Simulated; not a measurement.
# Li3, a composed functional: a self-consistent calculation at fixed positions

Program: an electronic-structure code (development build), plane waves with its own PAW datasets. The cell matches entry 1524388 of the Crystallography Open Database, at 0.964 times its volume per atom.

## Input

Lengths are in Å, energies in eV and positions fractional. Keys for the starting density, mixing and convergence are left out.

```yaml
crystal:
  lattice:
    - [8.74011169, 0.0, 0.0]
    - [-4.37005585, 7.56916197, 0.0]
    - [0.0, 0.0, 4.72224866]
  atoms:
    - { symbol: Li, position: [0.0, 0.0, 0.0] }
    - { symbol: Li, position: [0.3333, 0.6667, 0.5] }
    - { symbol: Li, position: [0.6667, 0.3333, 0.5] }
kpoints:
  mp_grid: { grid: [3, 3, 4], shift: [0.0, 0.0, 0.5] }
magnetization:
  spin_polarized: false
scf:
  occupations: { method: fermi_dirac }
  lower_state_search: "off"
hamiltonian:
  pseudopotentials: { kind: paw }
  xc: { exchange: r2scan, correlation: pbe }
basis:
  ecutwfc: 500
```

## Result

- Free energy: -612.3006 eV per cell, -204.1002 eV per atom (its zero depends on the PAW datasets)
- Energy extrapolated to zero smearing: -612.2795 eV per cell
- Valence electrons: 9
- k-points at the start of the run: 8
- Spin: not polarised

Electrons near each atom are the smooth valence density's integral over a sphere (radii in Å: Li 1.40). The spheres may overlap, only waves up to 11 Å⁻¹ are summed, and the values aren't ionic charges.

| Atom | Electrons |
|---|---|
| Li 1 | 2.11 |
| Li 2 | 2.12 |
| Li 3 | 2.12 |

Long-wave Fourier components of the smooth valence density, as its integral over the cell times exp(-iG·r), in electrons:

| h k l | d, Å | Re | Im |
|---|---|---|---|
| 0 0 1 | 4.722 | -2.07 | 0.00 |
| 1 1 0 | 4.370 | 5.90 | 0.00 |
| 2 -1 0 | 4.370 | 5.90 | 0.00 |
| 1 -2 0 | 4.370 | 5.90 | 0.00 |
| 1 0 1 | 4.006 | 3.77 | 0.00 |
| 1 0 -1 | 4.006 | 3.77 | 0.00 |
| 0 1 1 | 4.006 | 3.77 | 0.00 |
| 0 1 -1 | 4.006 | 3.77 | 0.00 |
| 1 -1 1 | 4.006 | 3.77 | 0.00 |
| 1 -1 -1 | 4.006 | 3.77 | 0.00 |
| 1 1 1 | 3.207 | -1.78 | 0.00 |
| 1 1 -1 | 3.207 | -1.78 | 0.00 |
| 2 -1 1 | 3.207 | -1.78 | 0.00 |
| 2 -1 -1 | 3.207 | -1.78 | 0.00 |

This state isn't known to be the ground state.
